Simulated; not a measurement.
# Be4Sb4, a composed functional: a self-consistent calculation at fixed positions

Program: an electronic-structure code (development build), plane waves with its own PAW datasets. The cell is a known structure type with other elements put in, then strained and with its atoms displaced. It was generated, and needn't be a real material.

## Input

Lengths are in Å, energies in eV and positions fractional. Keys for the starting density, mixing and convergence are left out.

```yaml
crystal:
  lattice:
    - [4.990014, -0.048158, -0.092306]
    - [-0.048158, 4.873704, 0.016306]
    - [-0.092306, 0.016306, 4.786719]
  atoms:
    - { symbol: Be, position: [0.146497, 0.163011, 0.157638] }
    - { symbol: Be, position: [0.390192, 0.852135, 0.645811] }
    - { symbol: Be, position: [0.627534, 0.368245, 0.881441] }
    - { symbol: Be, position: [0.847409, 0.613148, 0.370308] }
    - { symbol: Sb, position: [0.823798, 0.85491, 0.848984] }
    - { symbol: Sb, position: [0.658273, 0.168897, 0.354129] }
    - { symbol: Sb, position: [0.329837, 0.660265, 0.132812] }
    - { symbol: Sb, position: [0.153496, 0.354644, 0.669578] }
kpoints:
  mp_grid: { grid: [4, 4, 4], shift: [0.5, 0.5, 0.0] }
magnetization:
  spin_polarized: false
scf:
  occupations: { method: fermi_dirac, width: 0.0134 }
  lower_state_search: "off"
hamiltonian:
  pseudopotentials: { kind: paw }
  xc: { exchange: { rpbe: 0.39, b88: 0.61 }, correlation: pbe }
basis:
  ecutwfc: 420
```

## Result

- Free energy: -26366.5529 eV per cell, -3295.8191 eV per atom (its zero depends on the PAW datasets)
- Energy extrapolated to zero smearing: -26366.5516 eV per cell
- Valence electrons: 68
- k-points at the start of the run: 32
- Spin: not polarised

Electrons near each atom are the smooth valence density's integral over a sphere (radii in Å: Be 1.31, Sb 1.40). The spheres may overlap, only waves up to 11 Å⁻¹ are summed, and the values aren't ionic charges.

| Atom | Electrons |
|---|---|
| Be 1 | 1.96 |
| Be 2 | 2.03 |
| Be 3 | 2.04 |
| Be 4 | 2.01 |
| Sb 5 | 13.42 |
| Sb 6 | 13.46 |
| Sb 7 | 13.44 |
| Sb 8 | 13.43 |

Long-wave Fourier components of the smooth valence density, as its integral over the cell times exp(-iG·r), in electrons:

| h k l | d, Å | Re | Im |
|---|---|---|---|
| 1 0 0 | 4.987 | -0.50 | 0.55 |
| 0 1 0 | 4.873 | -0.95 | -0.52 |
| 0 0 1 | 4.784 | 1.89 | 1.69 |
| 1 -1 0 | 3.519 | -1.95 | 18.2 |
| 1 0 -1 | 3.519 | -0.20 | -16.8 |
| 1 1 0 | 3.452 | 0.08 | 17.1 |
| 0 1 1 | 3.425 | -0.54 | 17.4 |
| 0 1 -1 | 3.403 | 0.41 | 17.7 |
| 1 0 1 | 3.389 | -0.12 | 12.7 |
| 1 -1 -1 | 2.878 | 10.1 | -15.8 |
| 1 1 -1 | 2.829 | 6.08 | 19.1 |
| 1 -1 1 | 2.794 | 2.94 | 20.0 |
| 1 1 1 | 2.771 | 5.27 | -18.5 |
| 2 0 0 | 2.493 | -14.2 | -1.59 |

This state isn't known to be the ground state.
